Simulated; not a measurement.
# V2O8Eu2, PBE: a self-consistent calculation at fixed positions

Program: an electronic-structure code (development build), plane waves with its own PAW datasets. The cell matches entry 1527825 of the Crystallography Open Database, at 1.038 times its volume per atom.

## Input

Lengths are in Å, energies in eV and positions fractional. Keys for the starting density, mixing and convergence are left out.

```yaml
crystal:
  lattice:
    - [-3.644571, 3.644571, 3.214309]
    - [3.644571, -3.644571, 3.214309]
    - [3.644571, 3.644571, -3.214309]
  atoms:
    - { symbol: V, position: [0.5, 0.5, 0.0] }
    - { symbol: V, position: [0.25, 0.75, 0.5] }
    - { symbol: O, position: [0.54, 0.35, 0.19] }
    - { symbol: O, position: [0.1, 0.41, 0.31] }
    - { symbol: O, position: [0.16, 0.35, 0.81] }
    - { symbol: O, position: [0.1, 0.79, 0.69] }
    - { symbol: O, position: [0.21, 0.9, 0.31] }
    - { symbol: O, position: [0.65, 0.46, 0.81] }
    - { symbol: O, position: [0.59, 0.9, 0.69] }
    - { symbol: O, position: [0.65, 0.84, 0.19] }
    - { symbol: Eu, position: [0.0, 0.0, 0.0] }
    - { symbol: Eu, position: [0.75, 0.25, 0.5] }
kpoints:
  mp_grid: { grid: [4, 4, 4], shift: [0.5, 0.5, 0.5] }
magnetization:
  spin_polarized: false
scf:
  occupations: { method: fermi_dirac }
  lower_state_search: "off"
hamiltonian:
  pseudopotentials: { kind: paw }
  xc: pbe
basis:
  ecutwfc: 420
```

## Result

- Free energy: -27898.2160 eV per cell, -2324.8513 eV per atom (its zero depends on the PAW datasets)
- Energy extrapolated to zero smearing: -27897.3517 eV per cell
- Valence electrons: 108
- k-points at the start of the run: 11
- Spin: not polarised

Electrons near each atom are the smooth valence density's integral over a sphere (radii in Å: V 1.40, O 0.95, Eu 1.40). The spheres may overlap, only waves up to 11 Å⁻¹ are summed, and the values aren't ionic charges.

| Atom | Electrons |
|---|---|
| V 1 | 15.19 |
| V 2 | 15.19 |
| O 3 | 5.73 |
| O 4 | 5.73 |
| O 5 | 5.73 |
| O 6 | 5.73 |
| O 7 | 5.73 |
| O 8 | 5.73 |
| O 9 | 5.73 |
| O 10 | 5.73 |
| Eu 11 | 14.64 |
| Eu 12 | 14.64 |

Long-wave Fourier components of the smooth valence density, as its integral over the cell times exp(-iG·r), in electrons:

| h k l | d, Å | Re | Im |
|---|---|---|---|
| 0 1 0 | 4.821 | -0.68 | 0.68 |
| 0 1 -1 | 4.821 | -0.68 | -0.68 |
| 1 0 0 | 4.821 | -0.68 | -0.68 |
| 1 0 -1 | 4.821 | -0.68 | 0.68 |
| 1 -1 1 | 3.645 | 45.9 | 0.00 |
| 1 -1 -1 | 3.645 | 45.9 | 0.00 |
| 0 1 1 | 2.907 | -4.65 | -4.65 |
| 0 1 -2 | 2.907 | -4.65 | 4.65 |
| 1 0 1 | 2.907 | -4.65 | 4.65 |
| 1 0 -2 | 2.907 | -4.65 | -4.65 |
| 1 -2 0 | 2.907 | -4.65 | 4.65 |
| 1 -2 1 | 2.907 | -4.65 | -4.65 |
| 2 -1 0 | 2.907 | -4.65 | 4.65 |
| 2 -1 -1 | 2.907 | -4.65 | -4.65 |

This state isn't known to be the ground state.
